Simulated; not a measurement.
# SiCs2F6, PBE: a self-consistent calculation at fixed positions

Program: an electronic-structure code (development build), plane waves with its own PAW datasets. The cell is a known structure type with other elements put in, then strained and with its atoms displaced. It was generated, and needn't be a real material.

## Input

Lengths are in Å, energies in eV and positions fractional. Keys for the starting density, mixing and convergence are left out.

```yaml
crystal:
  lattice:
    - [0.01873, 4.544389, 4.433982]
    - [4.459992, 0.019841, 4.432871]
    - [4.451831, 4.535117, 0.028002]
  atoms:
    - { symbol: Si, position: [0.009195, 0.979585, 0.01333] }
    - { symbol: Cs, position: [0.260064, 0.242461, 0.253567] }
    - { symbol: Cs, position: [0.748694, 0.762771, 0.737603] }
    - { symbol: F, position: [0.773935, 0.197761, 0.204777] }
    - { symbol: F, position: [0.212152, 0.799828, 0.199749] }
    - { symbol: F, position: [0.196392, 0.801198, 0.792762] }
    - { symbol: F, position: [0.784878, 0.203416, 0.820896] }
    - { symbol: F, position: [0.176122, 0.205534, 0.821575] }
    - { symbol: F, position: [0.805321, 0.802274, 0.193466] }
kpoints:
  mp_grid: { grid: [4, 4, 4], shift: [0.5, 0.5, 0.5] }
magnetization:
  spin_polarized: false
scf:
  occupations: { method: fermi_dirac }
  lower_state_search: "off"
hamiltonian:
  pseudopotentials: { kind: paw }
  xc: pbe
basis:
  ecutwfc: 420
```

## Result

- Free energy: -16838.6410 eV per cell, -1870.9601 eV per atom (its zero depends on the PAW datasets)
- Energy extrapolated to zero smearing: -16838.6410 eV per cell
- Valence electrons: 64
- k-points at the start of the run: 32
- Spin: not polarised

Electrons near each atom are the smooth valence density's integral over a sphere (radii in Å: Si 1.40, Cs 1.40, F 0.96). The spheres may overlap, only waves up to 11 Å⁻¹ are summed, and the values aren't ionic charges.

| Atom | Electrons |
|---|---|
| Si 1 | 6.13 |
| Cs 2 | 6.70 |
| Cs 3 | 6.70 |
| F 4 | 6.73 |
| F 5 | 6.74 |
| F 6 | 6.74 |
| F 7 | 6.72 |
| F 8 | 6.75 |
| F 9 | 6.78 |

Long-wave Fourier components of the smooth valence density, as its integral over the cell times exp(-iG·r), in electrons:

| h k l | d, Å | Re | Im |
|---|---|---|---|
| 1 1 1 | 5.181 | 14.9 | 0.15 |
| 1 0 0 | 5.152 | 13.0 | 0.60 |
| 0 1 0 | 5.151 | 14.9 | 0.01 |
| 0 0 1 | 5.138 | 15.1 | -0.68 |
| 1 0 1 | 4.530 | 6.20 | 1.76 |
| 0 1 1 | 4.447 | 6.10 | -2.02 |
| 1 1 0 | 4.419 | 7.08 | 1.47 |
| 1 1 2 | 3.177 | 1.12 | -0.57 |
| 2 1 1 | 3.174 | 0.39 | 2.04 |
| 1 -1 0 | 3.170 | -0.47 | -0.34 |
| 0 1 -1 | 3.153 | 1.45 | -0.83 |
| 1 2 1 | 3.144 | 0.85 | -1.56 |
| 1 0 -1 | 3.125 | 1.07 | -1.15 |
| 2 1 2 | 2.729 | -1.08 | 1.68 |

This state isn't known to be the ground state.
